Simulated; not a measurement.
# NCH5, r2SCAN: a self-consistent calculation at fixed positions

Program: an electronic-structure code (development build), plane waves with its own PAW datasets. The system is an isolated atom, molecule or cluster in a periodic box.

## Input

Lengths are in Å, energies in eV and positions fractional. Keys for the starting density, mixing and convergence are left out.

```yaml
crystal:
  lattice:
    - [9.114892, 0.0, 0.0]
    - [0.0, 9.349765, 0.0]
    - [0.0, 0.0, 9.651818]
  atoms:
    - { symbol: "N", position: [0.490555925, 0.465301187, 0.415036704] }
    - { symbol: C, position: [0.508550277, 0.49988171, 0.560436957] }
    - { symbol: H, position: [0.580863377, 0.412879905, 0.382799159] }
    - { symbol: H, position: [0.405348489, 0.39516585, 0.407265272] }
    - { symbol: H, position: [0.409082453, 0.482880959, 0.617200841] }
    - { symbol: H, position: [0.544548145, 0.60483415, 0.570179241] }
    - { symbol: H, position: [0.594651511, 0.433445751, 0.605281631] }
kpoints:
  mp_grid: { grid: [1, 1, 1], shift: [0.0, 0.0, 0.0] }
magnetization:
  spin_polarized: false
scf:
  occupations: { method: fermi_dirac, width: 0.0148 }
  lower_state_search: "off"
hamiltonian:
  pseudopotentials: { kind: paw }
  xc: r2scan
basis:
  ecutwfc: 500
```

## Result

- Free energy: -717.1245 eV per cell, -102.4464 eV per atom (its zero depends on the PAW datasets)
- Energy extrapolated to zero smearing: -717.1245 eV per cell
- Valence electrons: 14
- k-points at the start of the run: 1
- Spin: not polarised

Electrons near each atom are the smooth valence density's integral over a sphere (radii in Å: N 1.02, C 1.06, H 0.66). The spheres may overlap, only waves up to 11 Å⁻¹ are summed, and the values aren't ionic charges.

| Atom | Electrons |
|---|---|
| N 1 | 5.51 |
| C 2 | 4.82 |
| H 3 | 0.99 |
| H 4 | 0.97 |
| H 5 | 0.91 |
| H 6 | 0.96 |
| H 7 | 0.90 |

Long-wave Fourier components of the smooth valence density, as its integral over the cell times exp(-iG·r), in electrons:

| h k l | d, Å | Re | Im |
|---|---|---|---|
| 0 0 1 | 9.652 | -11.5 | -0.64 |
| 0 1 0 | 9.350 | -12.7 | -1.87 |
| 1 0 0 | 9.115 | -12.7 | 0.10 |
| 0 1 1 | 6.715 | 9.41 | 1.97 |
| 0 1 -1 | 6.715 | 11.3 | 0.91 |
| 1 0 1 | 6.627 | 10.1 | 0.58 |
| 1 0 -1 | 6.627 | 10.8 | -0.79 |
| 1 1 0 | 6.527 | 11.4 | 1.57 |
| 1 -1 0 | 6.527 | 11.7 | -1.67 |
| 1 1 1 | 5.407 | -8.23 | -1.71 |
| 1 1 -1 | 5.407 | -10.5 | -0.67 |
| 1 -1 1 | 5.407 | -10.2 | 0.66 |
| 1 -1 -1 | 5.407 | -9.00 | 1.97 |
| 0 0 2 | 4.826 | 5.55 | 0.82 |

This state isn't known to be the ground state.
